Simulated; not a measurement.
# O6Ba2YRu, a composed functional: a self-consistent calculation at fixed positions

Program: an electronic-structure code (development build), plane waves with its own PAW datasets. The cell matches entry 1529601 of the Crystallography Open Database, at 1.008 times its volume per atom.

## Input

Lengths are in Å, energies in eV and positions fractional. Keys for the starting density, mixing and convergence are left out.

```yaml
crystal:
  lattice:
    - [0.0, 4.180207, 4.180207]
    - [4.180207, 0.0, 4.180207]
    - [4.180207, 4.180207, 0.0]
  atoms:
    - { symbol: O, position: [0.7343, 0.2657, 0.2657] }
    - { symbol: O, position: [0.2657, 0.7343, 0.2657] }
    - { symbol: O, position: [0.2657, 0.7343, 0.7343] }
    - { symbol: O, position: [0.7343, 0.2657, 0.7343] }
    - { symbol: O, position: [0.2657, 0.2657, 0.7343] }
    - { symbol: O, position: [0.7343, 0.7343, 0.2657] }
    - { symbol: Ba, position: [0.25, 0.25, 0.25] }
    - { symbol: Ba, position: [0.75, 0.75, 0.75] }
    - { symbol: "Y", position: [0.0, 0.0, 0.0] }
    - { symbol: Ru, position: [0.5, 0.5, 0.5] }
kpoints:
  mp_grid: { grid: [2, 2, 2], shift: [0, 0, 0] }
magnetization:
  spin_polarized: false
scf:
  occupations: { method: fermi_dirac }
hamiltonian:
  pseudopotentials: { kind: paw }
  xc: { exchange: pbesol, correlation: pbesol, exx: { coeff: 0.31 } }
basis:
  ecutwfc: 420
```

## Result

The hybrid ran on the mesh above. Its free energy and density were then corrected to a 4×4×4 mesh, by adding the change that a PBEsol run showed between the two meshes.

- Free energy: -24838.7435 eV per cell, -2483.8743 eV per atom (its zero depends on the PAW datasets)
- Valence electrons: 83
- k-points at the start of the run: 3
- Spin: not polarised

Electrons near each atom are the smooth valence density's integral over a sphere (radii in Å: O 0.95, Ba 1.40, Y 1.40, Ru 1.40). The spheres may overlap, only waves up to 11 Å⁻¹ are summed, and the values aren't ionic charges.

| Atom | Electrons |
|---|---|
| O 1 | 5.70 |
| O 2 | 5.70 |
| O 3 | 5.70 |
| O 4 | 5.70 |
| O 5 | 5.70 |
| O 6 | 5.70 |
| Ba 7 | 7.34 |
| Ba 8 | 7.34 |
| Y 9 | 9.16 |
| Ru 10 | 15.84 |

Long-wave Fourier components of the smooth valence density, as its integral over the cell times exp(-iG·r), in electrons:

| h k l | d, Å | Re | Im |
|---|---|---|---|
| 0 0 1 | 4.827 | -8.04 | 0.00 |
| 0 1 0 | 4.827 | -8.04 | 0.00 |
| 1 0 0 | 4.827 | -8.04 | 0.00 |
| 1 1 1 | 4.827 | -8.04 | 0.00 |
| 0 1 1 | 4.180 | 18.7 | 0.00 |
| 1 0 1 | 4.180 | 18.7 | 0.00 |
| 1 1 0 | 4.180 | 18.7 | 0.00 |
| 1 2 1 | 2.956 | 12.4 | 0.00 |
| 2 1 1 | 2.956 | 12.4 | 0.00 |
| 0 1 -1 | 2.956 | 12.4 | 0.00 |
| 1 0 -1 | 2.956 | 12.4 | 0.00 |
| 1 1 2 | 2.956 | 12.4 | 0.00 |
| 1 -1 0 | 2.956 | 12.4 | 0.00 |
| 0 1 2 | 2.521 | -2.86 | 0.00 |

This state isn't known to be the ground state.
